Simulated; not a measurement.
# CoCl2, ωPBEh: a self-consistent calculation at fixed positions

Program: an electronic-structure code (development build), plane waves with its own PAW datasets. The cell is strained, with displaced atoms. It was generated, and needn't be a real material.

## Input

Lengths are in Å, energies in eV and positions fractional. Keys for the starting density, mixing and convergence are left out.

```yaml
crystal:
  lattice:
    - [1.043276, -3.330776, 0.054]
    - [-0.029145, 1.854905, -3.162283]
    - [6.13672, -0.050856, 0.028277]
  atoms:
    - { symbol: Co, position: [0.981109, 0.002303, 0.018357], spin: 3.0 }
    - { symbol: Cl, position: [0.485032, 0.73899, 0.738872] }
    - { symbol: Cl, position: [0.48353, 0.237261, 0.260103] }
kpoints:
  mp_grid: { grid: [6, 6, 3], shift: [0, 0, 0] }
magnetization:
  spin_polarized: true
scf:
  occupations: { method: fermi_dirac }
hamiltonian:
  pseudopotentials: { kind: paw }
  xc: wpbeh
basis:
  ecutwfc: 420
```

## Result

- Free energy: -7289.8093 eV per cell, -2429.9364 eV per atom (its zero depends on the PAW datasets)
- Energy extrapolated to zero smearing: -7289.8093 eV per cell
- Valence electrons: 31
- k-points at the start of the run: 56
- Spin: collinear
- Total spin moment of the cell: about 3.0 μB

Electrons near each atom are the smooth valence density's integral over a sphere (radii in Å: Co 1.39, Cl 1.28). The spheres may overlap, only waves up to 11 Å⁻¹ are summed, and the values aren't ionic charges. The spin moments are the program's own, from other spheres that don't overlap.

| Atom | Electrons | Spin moment, μB |
|---|---|---|
| Co 1 | 15.83 | 2.70 |
| Cl 2 | 6.20 | 0.10 |
| Cl 3 | 6.25 | 0.10 |

Long-wave Fourier components of the smooth valence density, as its integral over the cell times exp(-iG·r), in electrons:

| h k l | d, Å | Re | Im |
|---|---|---|---|
| 0 0 1 | 5.760 | 14.4 | -1.70 |
| 0 1 0 | 3.134 | 12.6 | -0.18 |
| 1 -1 0 | 3.026 | 12.3 | 1.65 |
| 1 0 1 | 2.989 | 12.7 | 0.08 |
| 0 1 1 | 2.967 | 5.33 | -2.16 |
| 1 -1 1 | 2.941 | 5.45 | 0.03 |
| 0 0 2 | 2.880 | 5.29 | -2.86 |
| 1 0 0 | 2.841 | 5.55 | 0.79 |
| 0 1 -1 | 2.579 | 16.8 | 1.54 |
| 1 0 2 | 2.498 | 16.2 | -0.74 |
| 1 -1 -1 | 2.476 | 15.8 | 2.86 |
| 1 -1 2 | 2.342 | 11.3 | -1.04 |
| 0 1 2 | 2.321 | 10.8 | -2.59 |
| 1 0 -1 | 2.258 | 10.5 | 2.46 |

This state isn't known to be the ground state.
